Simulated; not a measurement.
# F5CrCs2, a composed functional: a self-consistent calculation at fixed positions

Program: an electronic-structure code (development build), plane waves with its own PAW datasets. The cell is a crystal's, with a point defect. It was generated, and needn't be a real material.

## Input

Lengths are in Å, energies in eV and positions fractional. Keys for the starting density, mixing and convergence are left out.

```yaml
crystal:
  lattice:
    - [0.091089, 4.395258, 4.621216]
    - [4.532192, 0.067861, 4.644444]
    - [4.444507, 4.3308, 0.155546]
  atoms:
    - { symbol: F, position: [0.839282, 0.223099, 0.130478] }
    - { symbol: F, position: [0.174177, 0.818202, 0.202998] }
    - { symbol: F, position: [0.207957, 0.78133, 0.828299] }
    - { symbol: F, position: [0.17068, 0.187604, 0.808148] }
    - { symbol: F, position: [0.781886, 0.840487, 0.158202] }
    - { symbol: Cr, position: [0.011161, 0.941728, 0.007711] }
    - { symbol: Cs, position: [0.268208, 0.266189, 0.25151] }
    - { symbol: Cs, position: [0.737429, 0.785911, 0.698442] }
kpoints:
  mp_grid: { grid: [4, 4, 4], shift: [0.5, 0.0, 0.0] }
magnetization:
  spin_polarized: false
scf:
  occupations: { method: fermi_dirac, width: 0.1478 }
  lower_state_search: "off"
hamiltonian:
  pseudopotentials: { kind: paw }
  xc: { exchange: rpw86, correlation: pbe }
basis:
  ecutwfc: 420
```

## Result

- Free energy: -18929.1681 eV per cell, -2366.1460 eV per atom (its zero depends on the PAW datasets)
- Energy extrapolated to zero smearing: -18928.9177 eV per cell
- Valence electrons: 67
- k-points at the start of the run: 32
- Spin: not polarised

Electrons near each atom are the smooth valence density's integral over a sphere (radii in Å: F 0.96, Cr 1.40, Cs 1.40). The spheres may overlap, only waves up to 11 Å⁻¹ are summed, and the values aren't ionic charges.

| Atom | Electrons |
|---|---|
| F 1 | 6.73 |
| F 2 | 6.88 |
| F 3 | 7.00 |
| F 4 | 6.74 |
| F 5 | 6.92 |
| Cr 6 | 18.28 |
| Cs 7 | 6.68 |
| Cs 8 | 6.68 |

Long-wave Fourier components of the smooth valence density, as the integral over the cell of the density times exp(-iG·r), in electrons:

| h k l | d, Å | Re | Im |
|---|---|---|---|
| 1 1 1 | 5.244 | 25.6 | -3.03 |
| 0 1 0 | 5.139 | 22.8 | 9.12 |
| 1 0 0 | 5.108 | 23.1 | -6.71 |
| 0 0 1 | 5.010 | 25.0 | -5.50 |
| 1 1 0 | 4.551 | 10.3 | 2.87 |
| 0 1 1 | 4.440 | 10.5 | 1.85 |
| 1 0 1 | 4.328 | 21.2 | -4.06 |
| 1 2 1 | 3.243 | 3.14 | 3.58 |
| 2 1 1 | 3.184 | 15.0 | -7.39 |
| 1 0 -1 | 3.117 | 8.11 | 0.98 |
| 1 -1 0 | 3.099 | 12.9 | -3.58 |
| 1 1 2 | 3.099 | 15.5 | 1.79 |
| 0 1 -1 | 3.090 | 13.8 | 5.25 |
| 2 2 1 | 2.779 | 0.63 | -2.53 |

This state isn't known to be the ground state. Spin polarisation was switched off, and a magnetic state may lie much lower.
